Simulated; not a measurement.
# Ga2Ti2Fe4, PBE: a self-consistent calculation at fixed positions

Program: an electronic-structure code (development build), plane waves with its own PAW datasets. The cell is strained, with displaced atoms. It was generated, and needn't be a real material.

## Input

Lengths are in Å, energies in eV and positions fractional. Keys for the starting density, mixing and convergence are left out.

```yaml
crystal:
  lattice:
    - [-3.00569, 5.96236, 3.002579]
    - [2.968262, 0.006572, 2.952007]
    - [2.988132, 2.979049, -0.013297]
  atoms:
    - { symbol: Ga, position: [0.997303, 0.018818, 0.970905] }
    - { symbol: Ga, position: [0.50211, 0.502029, 0.002454] }
    - { symbol: Ti, position: [0.245635, 0.739349, 0.514376] }
    - { symbol: Ti, position: [0.744242, 0.221592, 0.491879] }
    - { symbol: Fe, position: [0.138516, 0.367729, 0.247328] }
    - { symbol: Fe, position: [0.628685, 0.890297, 0.244567] }
    - { symbol: Fe, position: [0.36085, 0.090127, 0.783635] }
    - { symbol: Fe, position: [0.872458, 0.613872, 0.772132] }
kpoints:
  mp_grid: { grid: [3, 5, 5], shift: [0.0, 0.0, 0.5] }
magnetization:
  spin_polarized: false
scf:
  occupations: { method: fermi_dirac }
  lower_state_search: "off"
hamiltonian:
  pseudopotentials: { kind: paw }
  xc: pbe
basis:
  ecutwfc: 420
```

## Result

- Free energy: -30489.6741 eV per cell, -3811.2093 eV per atom (its zero depends on the PAW datasets)
- Energy extrapolated to zero smearing: -30489.5220 eV per cell
- Valence electrons: 114
- k-points at the start of the run: 38
- Spin: not polarised

Electrons near each atom are the smooth valence density's integral over a sphere (radii in Å: Ga 1.40, Ti 1.40, Fe 1.40). The spheres may overlap, only waves up to 11 Å⁻¹ are summed, and the values aren't ionic charges.

| Atom | Electrons |
|---|---|
| Ga 1 | 12.50 |
| Ga 2 | 12.49 |
| Ti 3 | 11.20 |
| Ti 4 | 11.15 |
| Fe 5 | 15.91 |
| Fe 6 | 15.95 |
| Fe 7 | 15.90 |
| Fe 8 | 15.92 |

Long-wave Fourier components of the smooth valence density, as the integral over the cell of the density times exp(-iG·r), in electrons:

| h k l | d, Å | Re | Im |
|---|---|---|---|
| 1 0 0 | 6.918 | 0.03 | -0.99 |
| 1 0 1 | 3.593 | 0.38 | 3.03 |
| 0 1 1 | 3.589 | -3.91 | 0.29 |
| 0 1 0 | 3.569 | 3.22 | -0.71 |
| 2 0 0 | 3.459 | -1.92 | -0.98 |
| 0 0 1 | 3.450 | 8.20 | 1.55 |
| 1 1 1 | 3.430 | 5.49 | -1.76 |
| 1 -1 0 | 3.420 | 1.80 | 2.76 |
| 1 -1 -1 | 2.987 | -13.0 | -2.01 |
| 2 0 1 | 2.978 | -13.1 | 5.74 |
| 1 1 0 | 2.971 | -12.6 | -1.55 |
| 1 0 -1 | 2.749 | -1.55 | -3.21 |
| 2 1 1 | 2.730 | 0.18 | -0.20 |
| 2 -1 0 | 2.729 | 1.15 | -0.71 |

This state isn't known to be the ground state. Spin polarisation was switched off, and a magnetic state may lie much lower.
